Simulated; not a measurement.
# Rh3Pa, r2SCAN: a self-consistent calculation at fixed positions

Program: an electronic-structure code (development build), plane waves with its own PAW datasets. The cell is strained, with displaced atoms. It was generated, and needn't be a real material.

## Input

Lengths are in Å, energies in eV and positions fractional. Keys for the starting density, mixing and convergence are left out.

```yaml
crystal:
  lattice:
    - [4.037991, 0.124151, -0.069291]
    - [0.124151, 3.994536, 0.018711]
    - [-0.069291, 0.018711, 4.181491]
  atoms:
    - { symbol: Rh, position: [0.000426, 0.476787, 0.516453] }
    - { symbol: Rh, position: [0.530241, 0.017532, 0.516215] }
    - { symbol: Rh, position: [0.513421, 0.484147, 0.015443] }
    - { symbol: Pa, position: [0.027626, 0.05921, 0.997145] }
kpoints:
  mp_grid: { grid: [5, 5, 4], shift: [0.5, 0.0, 0.0] }
magnetization:
  spin_polarized: false
scf:
  occupations: { method: fermi_dirac, width: 0.0901 }
  lower_state_search: "off"
hamiltonian:
  pseudopotentials: { kind: paw }
  xc: r2scan
basis:
  ecutwfc: 500
```

## Result

- Free energy: -32906.5387 eV per cell, -8226.6347 eV per atom (its zero depends on the PAW datasets)
- Energy extrapolated to zero smearing: -32906.4884 eV per cell
- Valence electrons: 64
- k-points at the start of the run: 51
- Spin: not polarised

Electrons near each atom are the smooth valence density's integral over a sphere (radii in Å: Rh 1.40, Pa 1.40). The spheres may overlap, only waves up to 11 Å⁻¹ are summed, and the values aren't ionic charges.

| Atom | Electrons |
|---|---|
| Rh 1 | 16.49 |
| Rh 2 | 16.41 |
| Rh 3 | 16.51 |
| Pa 4 | 10.00 |

Long-wave Fourier components of the smooth valence density, as its integral over the cell times exp(-iG·r), in electrons:

| h k l | d, Å | Re | Im |
|---|---|---|---|
| 0 0 1 | 4.179 | -5.78 | 1.59 |
| 1 0 0 | 4.030 | -5.75 | 2.29 |
| 0 1 0 | 3.989 | -6.29 | -7.26 |
| 1 0 -1 | 2.952 | -6.15 | -3.00 |
| 1 1 0 | 2.927 | -6.16 | -0.58 |
| 0 1 1 | 2.901 | -6.12 | 1.06 |
| 0 1 -1 | 2.870 | -6.51 | -1.07 |
| 1 0 1 | 2.853 | -6.33 | -0.64 |
| 1 -1 0 | 2.751 | -6.14 | 1.29 |
| 1 1 -1 | 2.417 | 27.8 | -0.14 |
| 1 1 1 | 2.379 | 27.0 | -5.03 |
| 1 -1 -1 | 2.331 | 27.2 | -0.46 |
| 1 -1 1 | 2.266 | 25.5 | -5.15 |
| 0 0 2 | 2.090 | 22.7 | -4.22 |

This state isn't known to be the ground state.
